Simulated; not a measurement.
# CsCdCl3, PBE0 with spin-orbit coupling: a self-consistent calculation at fixed positions

Program: an electronic-structure code (development build), plane waves with its own PAW datasets. The cell is a known structure type with other elements put in, at an estimated volume. It was generated, and needn't be a real material.

## Input

Lengths are in Å, energies in eV and positions fractional. Keys for the starting density, mixing and convergence are left out.

```yaml
crystal:
  lattice:
    - [5.236059, 0.0, 0.0]
    - [0.0, 5.236059, 0.0]
    - [0.0, 0.0, 5.236059]
  atoms:
    - { symbol: Cs, position: [0.0, 0.0, 0.0] }
    - { symbol: Cd, position: [0.5, 0.5, 0.5] }
    - { symbol: Cl, position: [0.0, 0.5, 0.5] }
    - { symbol: Cl, position: [0.5, 0.0, 0.5] }
    - { symbol: Cl, position: [0.5, 0.5, 0.0] }
kpoints:
  mp_grid: { grid: [2, 2, 2], shift: [0, 0, 0] }
magnetization:
  noncollinear: true
  spin_orbit: true
scf:
  occupations: { method: cold, width: 0.0462 }
hamiltonian:
  pseudopotentials: { kind: paw_fr }
  xc: pbe0
basis:
  ecutwfc: 420
```

## Result

The hybrid ran on the mesh above. Its free energy and density were then corrected to a 4×4×4 mesh, by adding the change that a PBE run showed between the two meshes.

- Free energy: -17178.3718 eV per cell, -3435.6744 eV per atom (its zero depends on the PAW datasets)
- Valence electrons: 50
- k-points at the start of the run: 4
- Spin: spinor wavefunctions, with every site's spin moment under 0.01 μB

Electrons near each atom are the smooth valence density's integral over a sphere (radii in Å: Cs 1.40, Cd 1.40, Cl 1.28). The spheres may overlap, only waves up to 11 Å⁻¹ are summed, and the values aren't ionic charges.

| Atom | Electrons |
|---|---|
| Cs 1 | 6.68 |
| Cd 2 | 18.56 |
| Cl 3 | 6.26 |
| Cl 4 | 6.26 |
| Cl 5 | 6.26 |

Long-wave Fourier components of the smooth valence density, as its integral over the cell times exp(-iG·r), in electrons:

| h k l | d, Å | Re | Im |
|---|---|---|---|
| 0 0 1 | 5.236 | -16.7 | 0.00 |
| 0 1 0 | 5.236 | -16.7 | 0.00 |
| 1 0 0 | 5.236 | -16.7 | 0.00 |
| 0 1 1 | 3.703 | 14.7 | 0.00 |
| 0 1 -1 | 3.703 | 14.7 | 0.00 |
| 1 0 1 | 3.703 | 14.7 | 0.00 |
| 1 0 -1 | 3.703 | 14.7 | 0.00 |
| 1 1 0 | 3.703 | 14.7 | 0.00 |
| 1 -1 0 | 3.703 | 14.7 | 0.00 |
| 1 1 1 | 3.023 | 0.28 | 0.00 |
| 1 1 -1 | 3.023 | 0.28 | 0.00 |
| 1 -1 1 | 3.023 | 0.28 | 0.00 |
| 1 -1 -1 | 3.023 | 0.28 | 0.00 |
| 0 0 2 | 2.618 | 22.8 | 0.00 |

This state isn't known to be the ground state.
